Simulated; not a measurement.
# Cr2Sb2, PBE +U: a self-consistent calculation at fixed positions

Program: an electronic-structure code (development build), plane waves with its own PAW datasets. The cell is a known structure type with other elements put in, at an estimated volume. It was generated, and needn't be a real material.

## Input

Lengths are in Å, energies in eV and positions fractional. Keys for the starting density, mixing and convergence are left out.

```yaml
crystal:
  lattice:
    - [5.48017212, 2.74008606, 2.74008606]
    - [2.74008606, 5.48017212, 2.74008606]
    - [2.74008606, 2.74008606, 5.48017212]
  atoms:
    - { symbol: Cr, position: [0.0, 0.0, 0.0], spin: 3.0 }
    - { symbol: Cr, position: [0.5, 0.5, 0.5], spin: -3.0 }
    - { symbol: Sb, position: [0.25, 0.25, 0.25] }
    - { symbol: Sb, position: [0.75, 0.75, 0.75] }
kpoints:
  mp_grid: { grid: [5, 5, 5], shift: [0.0, 0.0, 0.0] }
magnetization:
  spin_polarized: true
scf:
  occupations: { method: fermi_dirac, width: 0.0581 }
hamiltonian:
  pseudopotentials: { kind: paw }
  xc: pbe
  hubbard:
    projectors: all-electron-ortho-atomic
    sites: [{ species: Cr, l: d, u_eff: 4.51 }]
basis:
  ecutwfc: 420
```

## Result

- Free energy: -19718.8889 eV per cell, -4929.7222 eV per atom (its zero depends on the PAW datasets)
- Energy extrapolated to zero smearing: -19718.8795 eV per cell
- Valence electrons: 58
- k-points at the start of the run: 19
- Spin: collinear
- Total spin moment of the cell: about 0.0 μB

Electrons near each atom are the smooth valence density's integral over a sphere (radii in Å: Cr 1.40, Sb 1.40). The spheres may overlap, only waves up to 11 Å⁻¹ are summed, and the values aren't ionic charges. The spin moments are the program's own, from other spheres that don't overlap.

| Atom | Electrons | Spin moment, μB |
|---|---|---|
| Cr 1 | 13.22 | 3.87 |
| Cr 2 | 13.22 | -3.87 |
| Sb 3 | 13.30 | 0.00 |
| Sb 4 | 13.30 | 0.00 |

Long-wave Fourier components of the smooth valence density, as the integral over the cell of the density times exp(-iG·r), in electrons:

| h k l | d, Å | Re | Im |
|---|---|---|---|
| 1 0 1 | 3.164 | 0.88 | 0.00 |
| 0 1 1 | 3.164 | 0.88 | 0.00 |
| 1 1 0 | 3.164 | 0.88 | 0.00 |
| 2 2 2 | 3.164 | 0.91 | 0.00 |
| 1 1 2 | 2.740 | 34.0 | 0.00 |
| 1 2 1 | 2.740 | 34.0 | 0.00 |
| 2 1 1 | 2.740 | 34.0 | 0.00 |
| 0 1 -1 | 1.938 | 24.1 | 0.00 |
| 1 -1 0 | 1.938 | 24.1 | 0.00 |
| 1 0 -1 | 1.938 | 24.1 | 0.00 |
| 3 2 3 | 1.938 | 24.2 | 0.00 |
| 2 3 3 | 1.938 | 24.2 | 0.00 |
| 3 3 2 | 1.938 | 24.2 | 0.00 |
| 0 0 2 | 1.652 | 1.53 | 0.00 |

This state isn't known to be the ground state.
